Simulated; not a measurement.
# NdBi2O4Cl, PBE: a self-consistent calculation at fixed positions

Program: an electronic-structure code (development build), plane waves with its own PAW datasets. The cell is a slab in vacuum. It was generated, and needn't be a real material.

## Input

Lengths are in Å, energies in eV and positions fractional. Keys for the starting density, mixing and convergence are left out.

```yaml
crystal:
  lattice:
    - [3.847903, 0.0, 0.0]
    - [0.010358, 8.845871, 0.0]
    - [0.0, 0.0, 16.675427]
  atoms:
    - { symbol: Nd, position: [0.012686, 0.990473, 0.055926] }
    - { symbol: Bi, position: [0.494732, 0.721238, 0.164688] }
    - { symbol: Bi, position: [0.480372, 0.283081, 0.17219] }
    - { symbol: O, position: [0.00071, 0.842837, 0.168954] }
    - { symbol: O, position: [0.491492, 0.846034, 0.050996] }
    - { symbol: O, position: [0.982964, 0.173205, 0.182359] }
    - { symbol: O, position: [0.519505, 0.170018, 0.061796] }
    - { symbol: Cl, position: [0.001164, 0.506985, 0.059216] }
kpoints:
  mp_grid: { grid: [5, 2, 1], shift: [0.5, 0.0, 0.0] }
magnetization:
  spin_polarized: false
scf:
  occupations: { method: fermi_dirac }
  lower_state_search: "off"
hamiltonian:
  pseudopotentials: { kind: paw }
  xc: pbe
basis:
  ecutwfc: 420
```

## Result

- Free energy: -35474.2755 eV per cell, -4434.2844 eV per atom (its zero depends on the PAW datasets)
- Energy extrapolated to zero smearing: -35473.9472 eV per cell
- Valence electrons: 75
- k-points at the start of the run: 6
- Spin: not polarised

Electrons near each atom are the smooth valence density's integral over a sphere (radii in Å: Nd 1.40, Bi 1.40, O 0.95, Cl 1.28). The spheres may overlap, only waves up to 11 Å⁻¹ are summed, and the values aren't ionic charges.

| Atom | Electrons |
|---|---|
| Nd 1 | 11.54 |
| Bi 2 | 12.70 |
| Bi 3 | 12.80 |
| O 4 | 5.65 |
| O 5 | 5.64 |
| O 6 | 5.63 |
| O 7 | 5.60 |
| Cl 8 | 6.11 |

Long-wave Fourier components of the smooth valence density, as its integral over the cell times exp(-iG·r), in electrons:

| h k l | d, Å | Re | Im |
|---|---|---|---|
| 0 0 1 | 16.675 | 50.1 | -47.3 |
| 0 1 0 | 8.846 | 12.7 | 0.40 |
| 0 0 2 | 8.338 | 2.28 | -52.4 |
| 0 1 1 | 7.814 | 10.3 | -3.38 |
| 0 1 -1 | 7.814 | 12.0 | 6.47 |
| 0 1 2 | 6.067 | 8.28 | -4.95 |
| 0 1 -2 | 6.067 | 6.71 | 10.4 |
| 0 0 3 | 5.559 | -21.4 | -21.8 |
| 0 1 3 | 4.706 | 6.88 | -6.97 |
| 0 1 -3 | 4.706 | 1.35 | 9.06 |
| 0 2 0 | 4.423 | -15.2 | 2.21 |
| 0 2 1 | 4.275 | -2.06 | 19.8 |
| 0 2 -1 | 4.275 | -3.92 | -16.1 |
| 0 0 4 | 4.169 | -8.81 | 3.82 |

This state isn't known to be the ground state.
